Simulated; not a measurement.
# GeSm, HSE06: a self-consistent calculation at fixed positions

Program: an electronic-structure code (development build), plane waves with its own PAW datasets. The cell is a known structure type with other elements put in, at an estimated volume. It was generated, and needn't be a real material.

## Input

Lengths are in Å, energies in eV and positions fractional. Keys for the starting density, mixing and convergence are left out.

```yaml
crystal:
  lattice:
    - [0.0, 3.028214, 3.028214]
    - [3.028214, 0.0, 3.028214]
    - [3.028214, 3.028214, 0.0]
  atoms:
    - { symbol: Ge, position: [0.5, 0.5, 0.5] }
    - { symbol: Sm, position: [0.0, 0.0, 0.0] }
kpoints:
  mp_grid: { grid: [3, 3, 3], shift: [0, 0, 0] }
magnetization:
  spin_polarized: false
scf:
  occupations: { method: fermi_dirac }
hamiltonian:
  pseudopotentials: { kind: paw }
  xc: hse06
basis:
  ecutwfc: 420
```

## Result

The hybrid ran on the mesh above. Its free energy and density were then corrected to a 5×5×5 mesh, by adding the change that a PBE run showed between the two meshes.

- Free energy: -12537.3785 eV per cell, -6268.6893 eV per atom (its zero depends on the PAW datasets)
- Valence electrons: 30
- Spin: not polarised

Electrons near each atom are the smooth valence density's integral over a sphere (radii in Å: Ge 1.40, Sm 1.40). The spheres may overlap, only waves up to 11 Å⁻¹ are summed, and the values aren't ionic charges.

| Atom | Electrons |
|---|---|
| Ge 1 | 12.89 |
| Sm 2 | 13.68 |

Long-wave Fourier components of the smooth valence density, as the integral over the cell of the density times exp(-iG·r), in electrons:

| h k l | d, Å | Re | Im |
|---|---|---|---|
| 0 1 0 | 3.497 | -0.60 | 0.00 |
| 1 0 0 | 3.497 | -0.59 | 0.00 |
| 1 1 1 | 3.497 | -0.60 | 0.00 |
| 0 0 1 | 3.497 | -0.66 | 0.00 |
| 0 1 1 | 3.028 | 18.4 | 0.00 |
| 1 0 1 | 3.028 | 18.4 | 0.00 |
| 1 1 0 | 3.028 | 18.4 | 0.00 |
| 1 1 2 | 2.141 | 13.4 | 0.00 |
| 1 -1 0 | 2.141 | 13.4 | 0.00 |
| 0 1 -1 | 2.141 | 13.4 | 0.00 |
| 1 0 -1 | 2.141 | 13.4 | 0.00 |
| 1 2 1 | 2.141 | 13.4 | 0.00 |
| 2 1 1 | 2.141 | 13.4 | 0.00 |
| 0 2 1 | 1.826 | -2.40 | 0.00 |

A later search on this cell and these settings reached a lower state, so the state above isn't the ground state. Spin polarisation was switched off, and a magnetic state may lie much lower.
